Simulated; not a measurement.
# TlAs2K4, r2SCAN: a self-consistent calculation at fixed positions

Program: an electronic-structure code (development build), plane waves with its own PAW datasets. The cell is a known structure type with other elements put in, then strained and with its atoms displaced. It was generated, and needn't be a real material.

## Input

Lengths are in Å, energies in eV and positions fractional. Keys for the starting density, mixing and convergence are left out.

```yaml
crystal:
  lattice:
    - [2.890006, 5.039687, 0.025884]
    - [-2.839315, 5.010421, 0.078447]
    - [-2.940415, 1.756875, 9.307459]
  atoms:
    - { symbol: Tl, position: [0.002048, 0.989195, 0.004339] }
    - { symbol: As, position: [0.090896, 0.828381, 0.260968] }
    - { symbol: As, position: [0.910126, 0.185175, 0.733337] }
    - { symbol: K, position: [0.394042, 0.213834, 0.169999] }
    - { symbol: K, position: [0.601816, 0.777919, 0.836687] }
    - { symbol: K, position: [0.215882, 0.57683, 0.625543] }
    - { symbol: K, position: [0.786406, 0.411996, 0.37538] }
kpoints:
  mp_grid: { grid: [4, 4, 2], shift: [0.5, 0.5, 0.0] }
magnetization:
  spin_polarized: false
scf:
  occupations: { method: fermi_dirac, width: 0.0458 }
  lower_state_search: "off"
hamiltonian:
  pseudopotentials: { kind: paw }
  xc: r2scan
basis:
  ecutwfc: 500
```

## Result

- Free energy: -27360.1898 eV per cell, -3908.5985 eV per atom (its zero depends on the PAW datasets)
- Energy extrapolated to zero smearing: -27360.1770 eV per cell
- Valence electrons: 79
- k-points at the start of the run: 16
- Spin: not polarised

Electrons near each atom are the smooth valence density's integral over a sphere (radii in Å: Tl 1.40, As 1.40, K 1.40). The spheres may overlap, only waves up to 11 Å⁻¹ are summed, and the values aren't ionic charges.

| Atom | Electrons |
|---|---|
| Tl 1 | 11.49 |
| As 2 | 14.12 |
| As 3 | 14.02 |
| K 4 | 7.84 |
| K 5 | 7.83 |
| K 6 | 7.83 |
| K 7 | 7.83 |

Long-wave Fourier components of the smooth valence density, as its integral over the cell times exp(-iG·r), in electrons:

| h k l | d, Å | Re | Im |
|---|---|---|---|
| 0 0 1 | 9.261 | 6.10 | -0.48 |
| 1 1 0 | 4.926 | 25.6 | -0.75 |
| 1 0 0 | 4.915 | 23.9 | -0.36 |
| 0 1 1 | 4.900 | 25.5 | -0.07 |
| 1 1 1 | 4.756 | 12.0 | -0.29 |
| 1 0 -1 | 4.712 | 11.9 | 0.00 |
| 0 0 2 | 4.631 | -22.1 | -1.14 |
| 0 1 0 | 4.628 | 11.7 | -0.13 |
| 0 1 2 | 4.084 | -10.7 | 0.60 |
| 1 0 1 | 4.047 | -10.5 | -0.54 |
| 1 1 -1 | 4.031 | -11.3 | 1.12 |
| 1 1 2 | 3.766 | 9.71 | 0.44 |
| 1 0 -2 | 3.727 | 9.71 | 1.76 |
| 0 1 -1 | 3.651 | 9.44 | 3.02 |

This state isn't known to be the ground state.
